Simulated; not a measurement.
# Sb2Se2U2, revPBE: a self-consistent calculation at fixed positions

Program: an electronic-structure code (development build), plane waves with its own PAW datasets. The cell is a known structure type with other elements put in, at an estimated volume. It was generated, and needn't be a real material.

## Input

Lengths are in Å, energies in eV and positions fractional. Keys for the starting density, mixing and convergence are left out.

```yaml
crystal:
  lattice:
    - [4.207192, 0.0, 0.0]
    - [0.0, 4.207192, 0.0]
    - [0.0, 0.0, 8.823559]
  atoms:
    - { symbol: Sb, position: [0.0, 0.0, 0.0] }
    - { symbol: Sb, position: [0.5, 0.5, 0.0] }
    - { symbol: Se, position: [0.0, 0.5, 0.6289] }
    - { symbol: Se, position: [0.5, 0.0, 0.3711] }
    - { symbol: U, position: [0.0, 0.5, 0.2685] }
    - { symbol: U, position: [0.5, 0.0, 0.7315] }
kpoints:
  mp_grid: { grid: [4, 4, 2], shift: [0.0, 0.0, 0.5] }
magnetization:
  spin_polarized: false
scf:
  occupations: { method: fermi_dirac, width: 0.0647 }
  lower_state_search: "off"
hamiltonian:
  pseudopotentials: { kind: paw }
  xc: revpbe
basis:
  ecutwfc: 420
```

## Result

- Free energy: -52139.6839 eV per cell, -8689.9473 eV per atom (its zero depends on the PAW datasets)
- Energy extrapolated to zero smearing: -52139.4901 eV per cell
- Valence electrons: 90
- k-points at the start of the run: 6
- Spin: not polarised

Electrons near each atom are the smooth valence density's integral over a sphere (radii in Å: Sb 1.40, Se 1.40, U 1.40). The spheres may overlap, only waves up to 11 Å⁻¹ are summed, and the values aren't ionic charges.

| Atom | Electrons |
|---|---|
| Sb 1 | 13.28 |
| Sb 2 | 13.28 |
| Se 3 | 15.05 |
| Se 4 | 15.05 |
| U 5 | 10.82 |
| U 6 | 10.82 |

Long-wave Fourier components of the smooth valence density, as the integral over the cell of the density times exp(-iG·r), in electrons:

| h k l | d, Å | Re | Im |
|---|---|---|---|
| 0 0 1 | 8.824 | 4.07 | 0.00 |
| 0 0 2 | 4.412 | 4.48 | 0.00 |
| 0 1 1 | 3.798 | 0.00 | -3.04 |
| 0 1 -1 | 3.798 | 0.00 | 3.04 |
| 1 0 1 | 3.798 | 0.00 | 3.04 |
| 1 0 -1 | 3.798 | 0.00 | -3.04 |
| 0 1 2 | 3.045 | 0.00 | 19.6 |
| 0 1 -2 | 3.045 | 0.00 | -19.6 |
| 1 0 2 | 3.045 | 0.00 | -19.6 |
| 1 0 -2 | 3.045 | 0.00 | 19.6 |
| 1 1 0 | 2.975 | -14.7 | 0.00 |
| 1 -1 0 | 2.975 | -14.7 | 0.00 |
| 0 0 3 | 2.941 | 37.0 | 0.00 |
| 1 1 1 | 2.819 | 32.3 | 0.00 |

This state isn't known to be the ground state.
